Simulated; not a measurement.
# NdPd3, LDA +U: a self-consistent calculation at fixed positions

Program: an electronic-structure code (development build), plane waves with its own PAW datasets. The cell matches entry 1539751 of the Crystallography Open Database, at 1.034 times its volume per atom.

## Input

Lengths are in Å, energies in eV and positions fractional. Keys for the starting density, mixing and convergence are left out.

```yaml
crystal:
  lattice:
    - [4.17096697, 0.0, 0.0]
    - [0.0, 4.17096697, 0.0]
    - [0.0, 0.0, 4.17096697]
  atoms:
    - { symbol: Nd, position: [0.0, 0.0, 0.0], spin: 3.0 }
    - { symbol: Pd, position: [0.0, 0.5, 0.5], spin: 1.0 }
    - { symbol: Pd, position: [0.5, 0.0, 0.5], spin: 1.0 }
    - { symbol: Pd, position: [0.5, 0.5, 0.0], spin: 1.0 }
kpoints:
  mp_grid: { grid: [4, 4, 4], shift: [0.5, 0.5, 0.5] }
magnetization:
  spin_polarized: true
scf:
  occupations: { method: methfessel_paxton, width: 0.1018 }
hamiltonian:
  pseudopotentials: { kind: paw }
  xc: lda
  hubbard:
    projectors: all-electron-ortho-atomic
    sites: [{ species: Nd, l: f, u_eff: 6.67 }]
basis:
  ecutwfc: 420
```

## Result

- Free energy: -27679.3538 eV per cell, -6919.8385 eV per atom (its zero depends on the PAW datasets)
- Energy extrapolated to zero smearing: -27679.3545 eV per cell
- Valence electrons: 68
- k-points at the start of the run: 32 (the crystal's symmetry wasn't imposed)
- Spin: collinear
- Total spin moment of the cell: about 3.5 μB

Electrons near each atom are the smooth valence density's integral over a sphere (radii in Å: Nd 1.40, Pd 1.40). The spheres may overlap, only waves up to 11 Å⁻¹ are summed, and the values aren't ionic charges. The spin moments are the program's own, from other spheres that don't overlap.

| Atom | Electrons | Spin moment, μB |
|---|---|---|
| Nd 1 | 11.63 | 3.05 |
| Pd 2 | 17.30 | 0.06 |
| Pd 3 | 17.30 | 0.06 |
| Pd 4 | 17.30 | 0.06 |

Eigenvalues of the Hubbard occupation matrices (spin up; spin down):

- Nd 1 4f: 0.01 0.01 0.01 0.01 1.00 1.00 1.00; 0.01 0.01 0.01 0.01 0.01 0.01 0.01

Long-wave Fourier components of the smooth valence density, as its integral over the cell times exp(-iG·r), in electrons:

| h k l | d, Å | Re | Im |
|---|---|---|---|
| 0 0 1 | 4.171 | -5.22 | 0.00 |
| 0 1 0 | 4.171 | -5.22 | 0.00 |
| 1 0 0 | 4.171 | -5.22 | 0.00 |
| 0 1 1 | 2.949 | -5.12 | 0.00 |
| 0 1 -1 | 2.949 | -5.12 | 0.00 |
| 1 0 1 | 2.949 | -5.12 | 0.00 |
| 1 0 -1 | 2.949 | -5.12 | 0.00 |
| 1 1 0 | 2.949 | -5.12 | 0.00 |
| 1 -1 0 | 2.949 | -5.12 | 0.00 |
| 1 1 1 | 2.408 | 32.9 | 0.00 |
| 1 1 -1 | 2.408 | 32.9 | 0.00 |
| 1 -1 1 | 2.408 | 32.9 | 0.00 |
| 1 -1 -1 | 2.408 | 32.9 | 0.00 |
| 0 0 2 | 2.086 | 27.0 | 0.00 |

This state isn't known to be the ground state. An open f shell has many self-consistent states, and a run often ends in a higher one.
